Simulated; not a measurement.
# RbZn4P3, a composed functional: a self-consistent calculation at fixed positions

Program: an electronic-structure code (development build), plane waves with its own PAW datasets. The cell is strained, with displaced atoms. It was generated, and needn't be a real material.

## Input

Lengths are in Å, energies in eV and positions fractional. Keys for the starting density, mixing and convergence are left out.

```yaml
crystal:
  lattice:
    - [3.937614, -0.057737, -0.058151]
    - [-0.057737, 3.908347, 0.038731]
    - [-0.144242, 0.096072, 9.882175]
  atoms:
    - { symbol: Rb, position: [0.997077, 0.053504, 0.548836] }
    - { symbol: Zn, position: [0.049294, 0.512257, 0.134714] }
    - { symbol: Zn, position: [0.508179, 0.037722, 0.1405] }
    - { symbol: Zn, position: [0.025032, 0.394229, 0.835133] }
    - { symbol: Zn, position: [0.526488, 0.019536, 0.875556] }
    - { symbol: P, position: [0.49723, 0.451734, 0.264883] }
    - { symbol: P, position: [0.529483, 0.530797, 0.721953] }
    - { symbol: P, position: [0.967942, 0.958822, 0.99439] }
kpoints:
  mp_grid: { grid: [5, 5, 2], shift: [0.0, 0.5, 0.0] }
magnetization:
  spin_polarized: false
scf:
  occupations: { method: fermi_dirac, width: 0.1234 }
  lower_state_search: "off"
hamiltonian:
  pseudopotentials: { kind: paw }
  xc: { exchange: { b88: 0.62, rpw86: 0.38 }, correlation: lda }
basis:
  ecutwfc: 420
```

## Result

- Free energy: -19140.8990 eV per cell, -2392.6124 eV per atom (its zero depends on the PAW datasets)
- Energy extrapolated to zero smearing: -19140.8878 eV per cell
- Valence electrons: 72
- k-points at the start of the run: 26
- Spin: not polarised

Electrons near each atom are the smooth valence density's integral over a sphere (radii in Å: Rb 1.40, Zn 1.40, P 1.39). The spheres may overlap, only waves up to 11 Å⁻¹ are summed, and the values aren't ionic charges.

| Atom | Electrons |
|---|---|
| Rb 1 | 7.52 |
| Zn 2 | 11.77 |
| Zn 3 | 11.83 |
| Zn 4 | 11.74 |
| Zn 5 | 11.89 |
| P 6 | 4.96 |
| P 7 | 4.76 |
| P 8 | 5.24 |

Long-wave Fourier components of the smooth valence density, as its integral over the cell times exp(-iG·r), in electrons:

| h k l | d, Å | Re | Im |
|---|---|---|---|
| 0 0 1 | 9.878 | 24.5 | 3.06 |
| 0 0 2 | 4.939 | -6.29 | -5.03 |
| 1 0 0 | 3.935 | 2.02 | -1.16 |
| 0 1 0 | 3.907 | 3.97 | -9.98 |
| 1 0 -1 | 3.693 | -1.26 | -4.55 |
| 0 1 1 | 3.657 | 4.80 | -0.63 |
| 1 0 1 | 3.620 | -5.58 | 2.83 |
| 0 1 -1 | 3.609 | -2.73 | -4.03 |
| 0 0 3 | 3.292 | -29.0 | 1.59 |
| 1 0 -2 | 3.122 | 8.32 | 3.85 |
| 0 1 2 | 3.093 | 15.5 | 3.48 |
| 0 1 -2 | 3.036 | 7.76 | 1.32 |
| 1 0 2 | 3.035 | 3.36 | -1.66 |
| 1 -1 0 | 2.813 | -21.1 | 7.51 |

This state isn't known to be the ground state.
